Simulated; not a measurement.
# K2C2F4, a composed functional: a self-consistent calculation at fixed positions

Program: an electronic-structure code (development build), plane waves with its own PAW datasets. The cell is a known structure type with other elements put in, at an estimated volume, with no exact symmetry. It was generated, and needn't be a real material.

## Input

Lengths are in Å, energies in eV and positions fractional. Keys for the starting density, mixing and convergence are left out.

```yaml
crystal:
  lattice:
    - [-2.90107537, 2.91840552, 3.57531822]
    - [2.66915028, -2.86654433, 3.33903737]
    - [3.05456132, 3.02002928, -3.53213827]
  atoms:
    - { symbol: K, position: [0.264474, 0.270887, 0.020439] }
    - { symbol: K, position: [0.747225, 0.755414, 0.00893] }
    - { symbol: C, position: [0.47947, 0.976511, 0.479542] }
    - { symbol: C, position: [0.991079, 0.487565, 0.48165] }
    - { symbol: F, position: [0.645218, 0.148767, 0.795159] }
    - { symbol: F, position: [0.156502, 0.366699, 0.511145] }
    - { symbol: F, position: [0.36508, 0.856911, 0.204595] }
    - { symbol: F, position: [0.854502, 0.639857, 0.483437] }
kpoints:
  mp_grid: { grid: [2, 3, 3], shift: [0, 0, 0] }
magnetization:
  spin_polarized: false
scf:
  occupations: { method: fermi_dirac }
hamiltonian:
  pseudopotentials: { kind: paw }
  xc:
    exchange: pbe
    correlation: pbe
    exx: { coeff: 0.312, omega: 0.139 }
basis:
  ecutwfc: 420
```

## Result

The hybrid ran on the mesh above. Its free energy and density were then corrected to a 4×4×4 mesh, by adding the change that a PBE run showed between the two meshes.

- Free energy: -6790.7798 eV per cell, -848.8475 eV per atom (its zero depends on the PAW datasets)
- Valence electrons: 54
- k-points at the start of the run: 10
- Spin: not polarised

Electrons near each atom are the smooth valence density's integral over a sphere (radii in Å: K 1.40, C 1.06, F 0.96). The spheres may overlap, only waves up to 11 Å⁻¹ are summed, and the values aren't ionic charges.

| Atom | Electrons |
|---|---|
| K 1 | 7.86 |
| K 2 | 7.87 |
| C 3 | 5.62 |
| C 4 | 6.56 |
| F 5 | 6.91 |
| F 6 | 7.09 |
| F 7 | 7.12 |
| F 8 | 7.11 |

Long-wave Fourier components of the smooth valence density, as its integral over the cell times exp(-iG·r), in electrons:

| h k l | d, Å | Re | Im |
|---|---|---|---|
| 1 0 -1 | 4.553 | -1.16 | 0.62 |
| 1 0 0 | 4.538 | -1.66 | -0.10 |
| 0 1 -1 | 4.460 | -0.38 | -0.51 |
| 0 1 0 | 4.259 | -0.95 | 0.17 |
| 0 0 1 | 4.227 | -1.96 | -2.27 |
| 1 -1 0 | 4.007 | -2.55 | 0.87 |
| 1 1 -1 | 3.451 | 16.1 | -0.19 |
| 1 -1 1 | 2.966 | 8.14 | 0.22 |
| 1 -1 -1 | 2.854 | 8.54 | 0.61 |
| 1 1 -2 | 2.724 | -19.7 | -0.14 |
| 2 0 -1 | 2.695 | -20.4 | -0.31 |
| 1 1 0 | 2.625 | -19.4 | 0.24 |
| 0 2 -1 | 2.541 | -19.0 | 0.12 |
| 0 1 -2 | 2.521 | -13.8 | 0.82 |

This state isn't known to be the ground state.
